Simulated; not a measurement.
# Be2K8As4, revPBE: a self-consistent calculation at fixed positions

Program: an electronic-structure code (development build), plane waves with its own PAW datasets. The cell is a slab in vacuum. It was generated, and needn't be a real material.

## Input

Lengths are in Å, energies in eV and positions fractional. Keys for the starting density, mixing and convergence are left out.

```yaml
crystal:
  lattice:
    - [9.135678, 0.0, 0.0]
    - [-1.775666, -5.348447, 0.0]
    - [0.0, 0.0, 24.89321798]
  atoms:
    - { symbol: Be, position: [0.960748, 0.206423, 0.40313336] }
    - { symbol: Be, position: [0.860035, 0.695269, 0.5969116] }
    - { symbol: K, position: [0.053855, 0.762535, 0.4779452] }
    - { symbol: K, position: [0.956657, 0.201653, 0.65854154] }
    - { symbol: K, position: [0.866159, 0.669543, 0.34145847] }
    - { symbol: K, position: [0.743312, 0.121184, 0.52065978] }
    - { symbol: As, position: [0.200019, 0.349966, 0.41747095] }
    - { symbol: As, position: [0.095061, 0.827558, 0.60978475] }
    - { symbol: As, position: [0.73142, 0.14148, 0.38641896] }
    - { symbol: As, position: [0.633903, 0.610833, 0.58396043] }
    - { symbol: K, position: [0.542477, 0.547133, 0.44435574] }
    - { symbol: K, position: [0.441414, 0.97265, 0.63238929] }
    - { symbol: K, position: [0.344183, 0.949081, 0.37276499] }
    - { symbol: K, position: [0.218659, 0.403777, 0.55596029] }
kpoints:
  mp_grid: { grid: [2, 4, 1], shift: [0.5, 0.0, 0.0] }
magnetization:
  spin_polarized: false
scf:
  occupations: { method: gaussian, width: 0.0549 }
  lower_state_search: "off"
hamiltonian:
  pseudopotentials: { kind: paw }
  xc: revpbe
efield:
  axis: 3
  dipole_correction: true
basis:
  ecutwfc: 420
```

## Result

- Free energy: -31959.1610 eV per cell, -2282.7972 eV per atom (its zero depends on the PAW datasets)
- Energy extrapolated to zero smearing: -31959.1610 eV per cell
- Valence electrons: 136
- k-points at the start of the run: 4
- Spin: not polarised

Electrons near each atom are the smooth valence density's integral over a sphere (radii in Å: Be 1.31, K 1.40, As 1.40). The spheres may overlap, only waves up to 11 Å⁻¹ are summed, and the values aren't ionic charges.

| Atom | Electrons |
|---|---|
| Be 1 | 2.04 |
| Be 2 | 2.19 |
| K 3 | 7.85 |
| K 4 | 7.85 |
| K 5 | 7.84 |
| K 6 | 7.86 |
| As 7 | 14.11 |
| As 8 | 14.17 |
| As 9 | 14.11 |
| As 10 | 14.12 |
| K 11 | 7.86 |
| K 12 | 7.84 |
| K 13 | 7.85 |
| K 14 | 7.86 |

Long-wave Fourier components of the smooth valence density, as its integral over the cell times exp(-iG·r), in electrons:

| h k l | d, Å | Re | Im |
|---|---|---|---|
| 0 0 1 | 24.893 | -108 | -0.02 |
| 0 0 2 | 12.447 | 42.7 | 0.11 |
| 1 0 0 | 8.670 | 10.1 | 3.22 |
| 0 0 3 | 8.298 | 21.1 | -0.22 |
| 1 0 1 | 8.188 | -1.61 | 2.00 |
| 1 0 -1 | 8.188 | -10.5 | -4.28 |
| 1 0 2 | 7.114 | -5.19 | -6.19 |
| 1 0 -2 | 7.114 | 1.71 | 1.01 |
| 0 0 4 | 6.223 | -51.9 | 0.20 |
| 1 0 3 | 5.995 | 1.49 | 4.07 |
| 1 0 -3 | 5.995 | 8.74 | 2.26 |
| 1 -1 0 | 5.370 | 2.09 | 2.42 |
| 0 1 0 | 5.348 | 1.90 | 2.27 |
| 1 -1 1 | 5.250 | -0.73 | 1.17 |

This state isn't known to be the ground state.
